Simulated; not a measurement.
# Br4Ce4S4, a composed functional: a self-consistent calculation at fixed positions

Program: an electronic-structure code (development build), plane waves with its own PAW datasets. The cell is a known structure type with other elements put in, at an estimated volume. It was generated, and needn't be a real material.

## Input

Lengths are in Å, energies in eV and positions fractional. Keys for the starting density, mixing and convergence are left out.

```yaml
crystal:
  lattice:
    - [6.900095, 0.0, 0.0]
    - [-1.107893, 6.780348, 0.0]
    - [0.0, 0.0, 7.009463]
  atoms:
    - { symbol: Br, position: [0.0847, 0.2872, 0.116] }
    - { symbol: Br, position: [0.9153, 0.2128, 0.616] }
    - { symbol: Br, position: [0.9153, 0.7128, 0.884] }
    - { symbol: Br, position: [0.0847, 0.7872, 0.384] }
    - { symbol: Ce, position: [0.3177, 0.2106, 0.4647] }
    - { symbol: Ce, position: [0.6823, 0.2894, 0.9647] }
    - { symbol: Ce, position: [0.6823, 0.7894, 0.5353] }
    - { symbol: Ce, position: [0.3177, 0.7106, 0.0353] }
    - { symbol: S, position: [0.5543, 0.0083, 0.2396] }
    - { symbol: S, position: [0.4457, 0.4917, 0.7396] }
    - { symbol: S, position: [0.4457, 0.9917, 0.7604] }
    - { symbol: S, position: [0.5543, 0.5083, 0.2604] }
kpoints:
  mp_grid: { grid: [3, 3, 3], shift: [0.0, 0.5, 0.0] }
magnetization:
  spin_polarized: false
scf:
  occupations: { method: cold, width: 0.0788 }
  lower_state_search: "off"
hamiltonian:
  pseudopotentials: { kind: paw }
  xc: { exchange: b88, correlation: lda }
basis:
  ecutwfc: 420
```

## Result

- Free energy: -41717.9133 eV per cell, -3476.4928 eV per atom (its zero depends on the PAW datasets)
- Energy extrapolated to zero smearing: -41717.8790 eV per cell
- Valence electrons: 100
- k-points at the start of the run: 10
- Spin: not polarised

Electrons near each atom are the smooth valence density's integral over a sphere (radii in Å: Br 1.40, Ce 1.40, S 1.32). The spheres may overlap, only waves up to 11 Å⁻¹ are summed, and the values aren't ionic charges.

| Atom | Electrons |
|---|---|
| Br 1 | 6.19 |
| Br 2 | 6.19 |
| Br 3 | 6.19 |
| Br 4 | 6.19 |
| Ce 5 | 9.34 |
| Ce 6 | 9.34 |
| Ce 7 | 9.34 |
| Ce 8 | 9.34 |
| S 9 | 5.51 |
| S 10 | 5.51 |
| S 11 | 5.51 |
| S 12 | 5.51 |

Long-wave Fourier components of the smooth valence density, as its integral over the cell times exp(-iG·r), in electrons:

| h k l | d, Å | Re | Im |
|---|---|---|---|
| 1 0 0 | 6.810 | -15.1 | 0.00 |
| 1 0 1 | 4.884 | -7.07 | 0.00 |
| 1 0 -1 | 4.884 | 7.07 | 0.00 |
| 0 1 1 | 4.873 | -9.93 | 0.00 |
| 0 1 -1 | 4.873 | -9.93 | 0.00 |
| 1 -1 1 | 4.200 | -18.4 | 0.00 |
| 1 -1 -1 | 4.200 | -18.4 | 0.00 |
| 1 1 1 | 3.762 | 14.8 | 0.00 |
| 1 1 -1 | 3.762 | 14.8 | 0.00 |
| 0 0 2 | 3.505 | 8.77 | 0.00 |
| 2 0 0 | 3.405 | 2.80 | 0.00 |
| 0 2 0 | 3.390 | -19.1 | 0.00 |
| 1 -2 0 | 3.251 | -8.84 | 0.00 |
| 1 0 2 | 3.116 | 4.76 | 0.00 |

This state isn't known to be the ground state.
